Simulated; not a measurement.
# Al4O8H4, PBE: a self-consistent calculation at fixed positions

Program: an electronic-structure code (development build), plane waves with its own PAW datasets. The cell is strained, with displaced atoms. It was generated, and needn't be a real material.

## Input

Lengths are in Å, energies in eV and positions fractional. Keys for the starting density, mixing and convergence are left out.

```yaml
crystal:
  lattice:
    - [4.258038, 0.061488, -0.049781]
    - [0.131694, 9.260264, -0.273115]
    - [-0.032185, -0.082445, 2.788933]
  atoms:
    - { symbol: Al, position: [0.046552, 0.865851, 0.756186] }
    - { symbol: Al, position: [0.93094, 0.137119, 0.226548] }
    - { symbol: Al, position: [0.541958, 0.643248, 0.243327] }
    - { symbol: Al, position: [0.483964, 0.363873, 0.727782] }
    - { symbol: O, position: [0.715792, 0.200476, 0.741107] }
    - { symbol: O, position: [0.296132, 0.793119, 0.242838] }
    - { symbol: O, position: [0.223376, 0.30886, 0.271994] }
    - { symbol: O, position: [0.780039, 0.696872, 0.726576] }
    - { symbol: O, position: [0.194073, 0.056978, 0.776724] }
    - { symbol: O, position: [0.807009, 0.951316, 0.244082] }
    - { symbol: O, position: [0.679532, 0.446927, 0.237104] }
    - { symbol: O, position: [0.292278, 0.547225, 0.757328] }
    - { symbol: H, position: [0.43449, 0.09157, 0.779251] }
    - { symbol: H, position: [0.583471, 0.912235, 0.23085] }
    - { symbol: H, position: [0.903107, 0.401033, 0.259876] }
    - { symbol: H, position: [0.090859, 0.588531, 0.733468] }
kpoints:
  mp_grid: { grid: [4, 2, 6], shift: [0.0, 0.0, 0.5] }
magnetization:
  spin_polarized: false
scf:
  occupations: { method: fermi_dirac, width: 0.0104 }
  lower_state_search: "off"
hamiltonian:
  pseudopotentials: { kind: paw }
  xc: pbe
basis:
  ecutwfc: 420
```

## Result

- Free energy: -6766.8485 eV per cell, -422.9280 eV per atom (its zero depends on the PAW datasets)
- Energy extrapolated to zero smearing: -6766.8485 eV per cell
- Valence electrons: 64
- k-points at the start of the run: 24
- Spin: not polarised

Electrons near each atom are the smooth valence density's integral over a sphere (radii in Å: Al 1.40, O 0.95, H 0.66). The spheres may overlap, only waves up to 11 Å⁻¹ are summed, and the values aren't ionic charges.

| Atom | Electrons |
|---|---|
| Al 1 | 4.08 |
| Al 2 | 4.63 |
| Al 3 | 4.76 |
| Al 4 | 5.03 |
| O 5 | 6.00 |
| O 6 | 5.94 |
| O 7 | 5.88 |
| O 8 | 5.93 |
| O 9 | 5.99 |
| O 10 | 6.06 |
| O 11 | 6.09 |
| O 12 | 6.10 |
| H 13 | 0.83 |
| H 14 | 0.92 |
| H 15 | 0.93 |
| H 16 | 1.18 |

Long-wave Fourier components of the smooth valence density, as its integral over the cell times exp(-iG·r), in electrons:

| h k l | d, Å | Re | Im |
|---|---|---|---|
| 0 1 0 | 9.245 | -0.71 | -0.39 |
| 0 2 0 | 4.623 | -0.04 | -0.15 |
| 1 0 0 | 4.256 | -0.94 | 0.02 |
| 1 1 0 | 3.907 | 6.20 | 0.88 |
| 1 -1 0 | 3.826 | 5.84 | 0.90 |
| 1 2 0 | 3.175 | 0.87 | -1.06 |
| 1 -2 0 | 3.089 | 0.54 | 0.48 |
| 0 3 0 | 3.082 | 0.71 | -1.59 |
| 0 0 1 | 2.785 | 0.24 | -0.04 |
| 0 1 -1 | 2.711 | 0.62 | 0.02 |
| 0 1 1 | 2.624 | 1.24 | 0.18 |
| 1 3 0 | 2.530 | 4.33 | 1.24 |
| 1 -3 0 | 2.464 | 6.54 | -0.35 |
| 0 2 -1 | 2.450 | -17.7 | -0.01 |

This state isn't known to be the ground state.
